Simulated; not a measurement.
# As2Fe2S6, a composed functional: a self-consistent calculation at fixed positions

Program: an electronic-structure code (development build), plane waves with its own PAW datasets. The cell is a known structure type with other elements put in, at an estimated volume. It was generated, and needn't be a real material.

## Input

Lengths are in Å, energies in eV and positions fractional. Keys for the starting density, mixing and convergence are left out.

```yaml
crystal:
  lattice:
    - [6.145493, 0.0, 0.0]
    - [-3.072746, 5.322154, 0.0]
    - [-3.072746, 1.774051, 6.474102]
  atoms:
    - { symbol: As, position: [0.5569, 0.4431, 0.6707] }
    - { symbol: Fe, position: [0.8313, 0.1687, 0.4939] }
    - { symbol: Fe, position: [0.1658, 0.8342, 0.4974] }
    - { symbol: S, position: [0.5697, 0.0582, 0.7438] }
    - { symbol: S, position: [0.9418, 0.7677, 0.7438] }
    - { symbol: S, position: [0.2323, 0.4303, 0.7438] }
    - { symbol: As, position: [0.4437, 0.5563, 0.3311] }
    - { symbol: S, position: [0.4115, 0.917, 0.24] }
    - { symbol: S, position: [0.083, 0.2545, 0.24] }
    - { symbol: S, position: [0.7455, 0.5885, 0.24] }
kpoints:
  mp_grid: { grid: [2, 2, 2], shift: [0, 0, 0] }
magnetization:
  spin_polarized: false
scf:
  occupations: { method: fermi_dirac }
hamiltonian:
  pseudopotentials: { kind: paw }
  xc:
    exchange: pbe
    correlation: pbe
    exx: { coeff: 0.436, omega: 0.124 }
basis:
  ecutwfc: 420
```

## Result

The hybrid ran on the mesh above. Its free energy and density were then corrected to a 4×4×3 mesh, by adding the change that a PBE run showed between the two meshes.

- Free energy: -24090.8682 eV per cell, -2409.0868 eV per atom (its zero depends on the PAW datasets)
- Valence electrons: 98
- k-points at the start of the run: 4
- Spin: not polarised

Electrons near each atom are the smooth valence density's integral over a sphere (radii in Å: As 1.40, Fe 1.40, S 1.32). The spheres may overlap, only waves up to 11 Å⁻¹ are summed, and the values aren't ionic charges.

| Atom | Electrons |
|---|---|
| As 1 | 14.53 |
| Fe 2 | 15.04 |
| Fe 3 | 15.18 |
| S 4 | 5.31 |
| S 5 | 5.31 |
| S 6 | 5.31 |
| As 7 | 14.90 |
| S 8 | 5.41 |
| S 9 | 5.41 |
| S 10 | 5.41 |

Long-wave Fourier components of the smooth valence density, as its integral over the cell times exp(-iG·r), in electrons:

| h k l | d, Å | Re | Im |
|---|---|---|---|
| 0 0 1 | 6.474 | -41.8 | -0.78 |
| 0 1 0 | 5.133 | -9.18 | 0.94 |
| 1 0 0 | 5.133 | -9.18 | -0.94 |
| 1 -1 -1 | 5.133 | -9.18 | 0.94 |
| 0 1 1 | 4.667 | 4.00 | 0.31 |
| 1 0 -1 | 4.667 | 4.00 | -0.31 |
| 1 -1 0 | 4.667 | 4.00 | 0.31 |
| 0 1 -1 | 3.587 | -8.10 | -0.11 |
| 1 -1 -2 | 3.587 | -8.10 | -0.11 |
| 1 0 1 | 3.587 | -8.10 | 0.11 |
| 0 0 2 | 3.237 | -4.55 | -0.36 |
| 0 1 2 | 3.138 | 15.8 | -0.15 |
| 1 0 -2 | 3.138 | 15.8 | 0.15 |
| 1 -1 1 | 3.138 | 15.8 | -0.15 |

This state isn't known to be the ground state.
